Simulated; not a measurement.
# Er2F2S2, HSE06: a self-consistent calculation at fixed positions

Program: an electronic-structure code (development build), plane waves with its own PAW datasets. The cell is a known structure type with other elements put in, at an estimated volume. It was generated, and needn't be a real material.

## Input

Lengths are in Å, energies in eV and positions fractional. Keys for the starting density, mixing and convergence are left out.

```yaml
crystal:
  lattice:
    - [3.887727, 0.0, 0.0]
    - [0.0, 3.887727, 0.0]
    - [0.0, 0.0, 6.835147]
  atoms:
    - { symbol: Er, position: [0.25, 0.25, 0.2303], spin: 3.0 }
    - { symbol: Er, position: [0.75, 0.75, 0.7697], spin: 3.0 }
    - { symbol: F, position: [0.75, 0.25, 0.0] }
    - { symbol: F, position: [0.25, 0.75, 0.0] }
    - { symbol: S, position: [0.25, 0.25, 0.6478] }
    - { symbol: S, position: [0.75, 0.75, 0.3522] }
kpoints:
  mp_grid: { grid: [5, 5, 3], shift: [0, 0, 0] }
magnetization:
  spin_polarized: true
scf:
  occupations: { method: fermi_dirac }
hamiltonian:
  pseudopotentials: { kind: paw }
  xc: hse06
basis:
  ecutwfc: 420
```

## Result

- Free energy: -27608.8244 eV per cell, -4601.4707 eV per atom (its zero depends on the PAW datasets)
- Energy extrapolated to zero smearing: -27608.8244 eV per cell
- Valence electrons: 70
- k-points at the start of the run: 12
- Spin: collinear
- Total spin moment of the cell: about 6.0 μB

Electrons near each atom are the smooth valence density's integral over a sphere (radii in Å: Er 1.40, F 0.96, S 1.32). The spheres may overlap, only waves up to 11 Å⁻¹ are summed, and the values aren't ionic charges. The spin moments are the program's own, from other spheres that don't overlap.

| Atom | Electrons | Spin moment, μB |
|---|---|---|
| Er 1 | 19.58 | 2.99 |
| Er 2 | 19.58 | 2.99 |
| F 3 | 6.75 | 0.00 |
| F 4 | 6.75 | 0.00 |
| S 5 | 5.43 | -0.01 |
| S 6 | 5.43 | -0.01 |

Long-wave Fourier components of the smooth valence density, as its integral over the cell times exp(-iG·r), in electrons:

| h k l | d, Å | Re | Im |
|---|---|---|---|
| 0 0 1 | 6.835 | 11.9 | 0.00 |
| 0 0 2 | 3.418 | -20.2 | 0.00 |
| 0 1 1 | 3.379 | -25.2 | 0.00 |
| 0 1 -1 | 3.379 | 25.2 | 0.00 |
| 1 0 1 | 3.379 | -25.2 | 0.00 |
| 1 0 -1 | 3.379 | 25.2 | 0.00 |
| 1 1 0 | 2.749 | -21.0 | 0.00 |
| 1 -1 0 | 2.749 | 21.0 | 0.00 |
| 0 1 2 | 2.567 | -9.96 | 0.00 |
| 0 1 -2 | 2.567 | 9.94 | 0.00 |
| 1 0 2 | 2.567 | -9.95 | 0.00 |
| 1 0 -2 | 2.567 | 9.95 | 0.00 |
| 1 1 1 | 2.550 | 9.12 | 0.00 |
| 1 1 -1 | 2.550 | 9.15 | 0.00 |

This state isn't known to be the ground state. A hybrid can settle in a wrong state on a partly filled d or f shell, so these values are doubtful.
